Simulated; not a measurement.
# Ga2Sc2S8Na, PBE: a self-consistent calculation at fixed positions

Program: an electronic-structure code (development build), plane waves with its own PAW datasets. The cell is a crystal's, with a point defect. It was generated, and needn't be a real material.

## Input

Lengths are in Å, energies in eV and positions fractional. Keys for the starting density, mixing and convergence are left out.

```yaml
crystal:
  lattice:
    - [3.762286, 6.913842, -0.031659]
    - [-3.993152, 7.047132, -0.063422]
    - [0.025441, -0.043968, 6.00288]
  atoms:
    - { symbol: Ga, position: [0.660041, 0.668954, 0.392332] }
    - { symbol: Ga, position: [0.333153, 0.332148, 0.598371] }
    - { symbol: Sc, position: [0.500957, 0.496098, 0.00381] }
    - { symbol: Sc, position: [0.498428, 0.001228, 0.997696] }
    - { symbol: S, position: [0.669568, 0.658442, 0.774118] }
    - { symbol: S, position: [0.325404, 0.340992, 0.226028] }
    - { symbol: S, position: [0.356321, 0.823483, 0.231605] }
    - { symbol: S, position: [0.818064, 0.361233, 0.248038] }
    - { symbol: S, position: [0.813168, 0.825384, 0.238162] }
    - { symbol: S, position: [0.18354, 0.17123, 0.770265] }
    - { symbol: S, position: [0.179621, 0.647162, 0.762645] }
    - { symbol: S, position: [0.642201, 0.177867, 0.762552] }
    - { symbol: Na, position: [0.002774, 0.003073, 0.498377] }
kpoints:
  mp_grid: { grid: [3, 3, 3], shift: [0.5, 0.0, 0.0] }
magnetization:
  spin_polarized: false
scf:
  occupations: { method: fermi_dirac }
  lower_state_search: "off"
hamiltonian:
  pseudopotentials: { kind: paw }
  xc: pbe
basis:
  ecutwfc: 420
```

## Result

- Free energy: -20551.9762 eV per cell, -1580.9212 eV per atom (its zero depends on the PAW datasets)
- Energy extrapolated to zero smearing: -20551.7780 eV per cell
- Valence electrons: 105
- k-points at the start of the run: 14
- Spin: not polarised

Electrons near each atom are the smooth valence density's integral over a sphere (radii in Å: Ga 1.40, Sc 1.40, S 1.32, Na 1.40). The spheres may overlap, only waves up to 11 Å⁻¹ are summed, and the values aren't ionic charges.

| Atom | Electrons |
|---|---|
| Ga 1 | 12.34 |
| Ga 2 | 12.24 |
| Sc 3 | 9.48 |
| Sc 4 | 9.50 |
| S 5 | 5.22 |
| S 6 | 5.27 |
| S 7 | 5.35 |
| S 8 | 5.21 |
| S 9 | 5.17 |
| S 10 | 5.18 |
| S 11 | 5.16 |
| S 12 | 5.33 |
| Na 13 | 8.22 |

Long-wave Fourier components of the smooth valence density, as its integral over the cell times exp(-iG·r), in electrons:

| h k l | d, Å | Re | Im |
|---|---|---|---|
| 1 1 0 | 6.977 | -5.93 | -0.68 |
| 0 1 0 | 6.875 | -6.05 | -0.23 |
| 1 0 0 | 6.682 | -25.7 | -0.47 |
| 0 0 1 | 6.002 | -4.24 | -0.73 |
| 1 1 -1 | 4.582 | 12.8 | 0.07 |
| 0 1 -1 | 4.553 | -12.1 | -0.31 |
| 1 1 1 | 4.519 | -12.4 | 0.23 |
| 0 1 1 | 4.491 | 13.2 | 1.02 |
| 1 0 1 | 4.466 | -3.14 | 0.48 |
| 1 0 -1 | 4.465 | -28.0 | -0.44 |
| 1 2 0 | 4.049 | 12.8 | -0.18 |
| 2 1 0 | 3.931 | 27.9 | 0.30 |
| 1 -1 0 | 3.876 | 27.6 | -0.06 |
| 2 2 0 | 3.489 | -2.02 | -0.62 |

This state isn't known to be the ground state.
